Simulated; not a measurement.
# O3Eu3N3, a composed functional: a self-consistent calculation at fixed positions

Program: an electronic-structure code (development build), plane waves with its own PAW datasets. The cell is a known structure type with other elements put in, at an estimated volume. It was generated, and needn't be a real material.

## Input

Lengths are in Å, energies in eV and positions fractional. Keys for the starting density, mixing and convergence are left out.

```yaml
crystal:
  lattice:
    - [8.310504, 0.0, 0.0]
    - [-4.155252, 7.197112, 0.0]
    - [0.0, 0.0, 4.592946]
  atoms:
    - { symbol: O, position: [0.0, 0.0, 0.5] }
    - { symbol: Eu, position: [0.0, 0.0, 0.0] }
    - { symbol: O, position: [0.3333, 0.6667, 0.5] }
    - { symbol: O, position: [0.6666, 0.3333, 0.5] }
    - { symbol: Eu, position: [0.3333, 0.6667, 0.0] }
    - { symbol: Eu, position: [0.6666, 0.3333, 0.0] }
    - { symbol: "N", position: [0.5, 0.0, 0.0] }
    - { symbol: "N", position: [0.5, 0.5, 0.0] }
    - { symbol: "N", position: [0.0, 0.5, 0.0] }
kpoints:
  mp_grid: { grid: [3, 3, 4], shift: [0.0, 0.0, 0.5] }
magnetization:
  spin_polarized: false
scf:
  occupations: { method: fermi_dirac }
  lower_state_search: "off"
hamiltonian:
  pseudopotentials: { kind: paw }
  xc:
    exchange: { pbe: { weight: 1.0, kappa: 0.694, mu: 0.111 } }
    correlation: pbesol
basis:
  ecutwfc: 420
```

## Result

- Free energy: -28729.5531 eV per cell, -3192.1726 eV per atom (its zero depends on the PAW datasets)
- Energy extrapolated to zero smearing: -28728.5429 eV per cell
- Valence electrons: 84
- k-points at the start of the run: 8
- Spin: not polarised

Electrons near each atom are the smooth valence density's integral over a sphere (radii in Å: O 0.95, Eu 1.40, N 1.02). The spheres may overlap, only waves up to 11 Å⁻¹ are summed, and the values aren't ionic charges.

| Atom | Electrons |
|---|---|
| O 1 | 5.49 |
| Eu 2 | 14.62 |
| O 3 | 5.41 |
| O 4 | 5.41 |
| Eu 5 | 14.75 |
| Eu 6 | 14.75 |
| N 7 | 4.37 |
| N 8 | 4.36 |
| N 9 | 4.36 |

Long-wave Fourier components of the smooth valence density, as its integral over the cell times exp(-iG·r), in electrons:

| h k l | d, Å | Re | Im |
|---|---|---|---|
| 0 1 0 | 7.197 | -4.95 | 0.00 |
| 1 0 0 | 7.197 | -4.96 | -0.01 |
| 1 -1 0 | 7.197 | -4.96 | -0.01 |
| 0 0 1 | 4.593 | 34.0 | 0.00 |
| 1 1 0 | 4.155 | 47.8 | 0.01 |
| 1 -2 0 | 4.155 | 47.8 | 0.01 |
| 2 -1 0 | 4.155 | 47.8 | 0.02 |
| 0 1 1 | 3.872 | -4.23 | 0.00 |
| 0 1 -1 | 3.872 | -4.23 | 0.00 |
| 1 0 1 | 3.872 | -4.23 | 0.00 |
| 1 0 -1 | 3.872 | -4.23 | 0.00 |
| 1 -1 1 | 3.872 | -4.23 | 0.00 |
| 1 -1 -1 | 3.872 | -4.23 | 0.00 |
| 0 2 0 | 3.599 | 11.8 | 0.00 |

This state isn't known to be the ground state.
